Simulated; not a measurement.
# Tm8Si8Al4, PBE: a self-consistent calculation at fixed positions

Program: an electronic-structure code (development build), plane waves with its own PAW datasets. The cell is a slab in vacuum. It was generated, and needn't be a real material.

## Input

Lengths are in Å, energies in eV and positions fractional. Keys for the starting density, mixing and convergence are left out.

```yaml
crystal:
  lattice:
    - [5.290487, 0.0, 0.0]
    - [0.818354, -5.360811, 0.0]
    - [0.0, 0.0, 23.586564]
  atoms:
    - { symbol: Tm, position: [0.657293, 0.772806, 0.020546] }
    - { symbol: Tm, position: [0.350959, 0.11128, 0.150801] }
    - { symbol: Tm, position: [0.0273, 0.451797, 0.295166] }
    - { symbol: Tm, position: [0.703831, 0.788935, 0.432566] }
    - { symbol: Tm, position: [0.243773, 0.349412, 0.020174] }
    - { symbol: Tm, position: [0.939994, 0.651355, 0.161873] }
    - { symbol: Tm, position: [0.584272, 0.008479, 0.292504] }
    - { symbol: Tm, position: [0.269889, 0.376397, 0.433203] }
    - { symbol: Si, position: [0.15767, 0.855522, 0.055834] }
    - { symbol: Si, position: [0.818329, 0.178877, 0.195899] }
    - { symbol: Si, position: [0.518631, 0.524123, 0.335638] }
    - { symbol: Si, position: [0.190935, 0.877874, 0.46549] }
    - { symbol: Si, position: [0.475999, 0.575353, 0.118153] }
    - { symbol: Si, position: [0.113513, 0.91335, 0.248808] }
    - { symbol: Si, position: [0.805374, 0.248899, 0.394642] }
    - { symbol: Si, position: [0.444157, 0.625384, 0.53287] }
    - { symbol: Al, position: [0.821038, 0.21383, 0.088286] }
    - { symbol: Al, position: [0.450792, 0.577577, 0.230796] }
    - { symbol: Al, position: [0.158818, 0.906992, 0.364107] }
    - { symbol: Al, position: [0.836041, 0.226899, 0.502846] }
kpoints:
  mp_grid: { grid: [4, 4, 1], shift: [0.0, 0.5, 0.0] }
magnetization:
  spin_polarized: false
scf:
  occupations: { method: fermi_dirac }
  lower_state_search: "off"
hamiltonian:
  pseudopotentials: { kind: paw }
  xc: pbe
basis:
  ecutwfc: 420
```

## Result

- Free energy: -110531.2661 eV per cell, -5526.5633 eV per atom (its zero depends on the PAW datasets)
- Energy extrapolated to zero smearing: -110529.7957 eV per cell
- Valence electrons: 228
- k-points at the start of the run: 8
- Spin: not polarised

Electrons near each atom are the smooth valence density's integral over a sphere (radii in Å: Tm 1.40, Si 1.40, Al 1.40). The spheres may overlap, only waves up to 11 Å⁻¹ are summed, and the values aren't ionic charges.

| Atom | Electrons |
|---|---|
| Tm 1 | 20.96 |
| Tm 2 | 21.05 |
| Tm 3 | 21.03 |
| Tm 4 | 21.04 |
| Tm 5 | 20.94 |
| Tm 6 | 21.06 |
| Tm 7 | 21.04 |
| Tm 8 | 21.03 |
| Si 9 | 3.48 |
| Si 10 | 3.58 |
| Si 11 | 3.59 |
| Si 12 | 3.55 |
| Si 13 | 3.54 |
| Si 14 | 3.69 |
| Si 15 | 3.60 |
| Si 16 | 3.02 |
| Al 17 | 2.23 |
| Al 18 | 2.30 |
| Al 19 | 2.29 |
| Al 20 | 1.91 |

Long-wave Fourier components of the smooth valence density, as its integral over the cell times exp(-iG·r), in electrons:

| h k l | d, Å | Re | Im |
|---|---|---|---|
| 0 0 1 | 23.587 | 9.60 | -130 |
| 0 0 2 | 11.793 | 21.0 | 2.03 |
| 0 0 3 | 7.862 | 11.1 | -41.5 |
| 0 0 4 | 5.897 | 22.0 | 9.81 |
| 0 1 0 | 5.361 | -12.8 | 7.59 |
| 1 0 0 | 5.230 | -9.47 | -7.53 |
| 0 1 1 | 5.228 | 2.68 | 2.44 |
| 0 1 -1 | 5.228 | 3.73 | 0.83 |
| 1 0 1 | 5.106 | -0.56 | -13.2 |
| 1 0 -1 | 5.106 | 1.03 | -5.36 |
| 0 1 2 | 4.880 | -10.4 | 3.23 |
| 0 1 -2 | 4.880 | -18.2 | 18.3 |
| 1 0 2 | 4.781 | -31.7 | -14.5 |
| 1 0 -2 | 4.781 | -8.49 | -3.65 |

This state isn't known to be the ground state.
